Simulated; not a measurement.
# Fe2Se2, PBE +U: a self-consistent calculation at fixed positions

Program: an electronic-structure code (development build), plane waves with its own PAW datasets. The cell is a known structure type with other elements put in, at an estimated volume. It was generated, and needn't be a real material.

## Input

Lengths are in Å, energies in eV and positions fractional. Keys for the starting density, mixing and convergence are left out.

```yaml
crystal:
  lattice:
    - [5.49930888, 2.74965444, 2.74965444]
    - [2.74965444, 5.49930888, 2.74965444]
    - [2.74965444, 2.74965444, 5.49930888]
  symmetry: { detect: false, time_reversal: true }
  atoms:
    - { symbol: Fe, position: [0.0, 0.0, 0.0], spin: 4.0 }
    - { symbol: Fe, position: [0.5, 0.5, 0.5], spin: -4.0 }
    - { symbol: Se, position: [0.25, 0.25, 0.25] }
    - { symbol: Se, position: [0.75, 0.75, 0.75] }
kpoints:
  mp_grid: { grid: [5, 5, 5], shift: [0.5, 0.5, 0.5] }
magnetization:
  spin_polarized: true
scf:
  occupations: { method: gaussian, width: 0.0108 }
hamiltonian:
  pseudopotentials: { kind: paw }
  xc: pbe
  hubbard:
    projectors: all-electron-ortho-atomic
    sites: [{ species: Fe, l: d, u_eff: 2.33 }]
basis:
  ecutwfc: 420
```

## Result

- Free energy: -19897.1877 eV per cell, -4974.2969 eV per atom (its zero depends on the PAW datasets)
- Energy extrapolated to zero smearing: -19897.1877 eV per cell
- Valence electrons: 64
- k-points at the start of the run: 63
- Spin: collinear
- Total spin moment of the cell: about 0.0 μB

Electrons near each atom are the smooth valence density's integral over a sphere (radii in Å: Fe 1.40, Se 1.40). The spheres may overlap, only waves up to 11 Å⁻¹ are summed, and the values aren't ionic charges. The spin moments are the program's own, from other spheres that don't overlap.

| Atom | Electrons | Spin moment, μB |
|---|---|---|
| Fe 1 | 14.89 | 3.46 |
| Fe 2 | 14.89 | -3.46 |
| Se 3 | 15.05 | 0.00 |
| Se 4 | 15.05 | 0.00 |

Long-wave Fourier components of the smooth valence density, as the integral over the cell of the density times exp(-iG·r), in electrons:

| h k l | d, Å | Re | Im |
|---|---|---|---|
| 0 0 1 | 3.316 | 0.08 | 0.00 |
| 0 1 0 | 3.316 | -0.08 | 0.00 |
| 0 1 1 | 3.175 | 0.75 | 0.00 |
| 1 0 1 | 3.175 | 0.68 | 0.00 |
| 1 1 0 | 3.175 | 0.69 | 0.00 |
| 2 2 2 | 3.175 | 0.63 | 0.00 |
| 1 1 2 | 2.750 | 42.0 | 0.00 |
| 1 2 1 | 2.750 | 42.0 | 0.00 |
| 2 1 1 | 2.750 | 41.9 | 0.00 |
| 2 1 2 | 2.523 | -0.08 | 0.00 |
| 2 2 1 | 2.523 | 0.08 | 0.00 |
| 2 2 3 | 2.117 | 0.11 | 0.00 |
| 2 3 2 | 2.117 | -0.12 | 0.00 |
| 0 1 -1 | 1.944 | 31.5 | 0.00 |

This state isn't known to be the ground state.
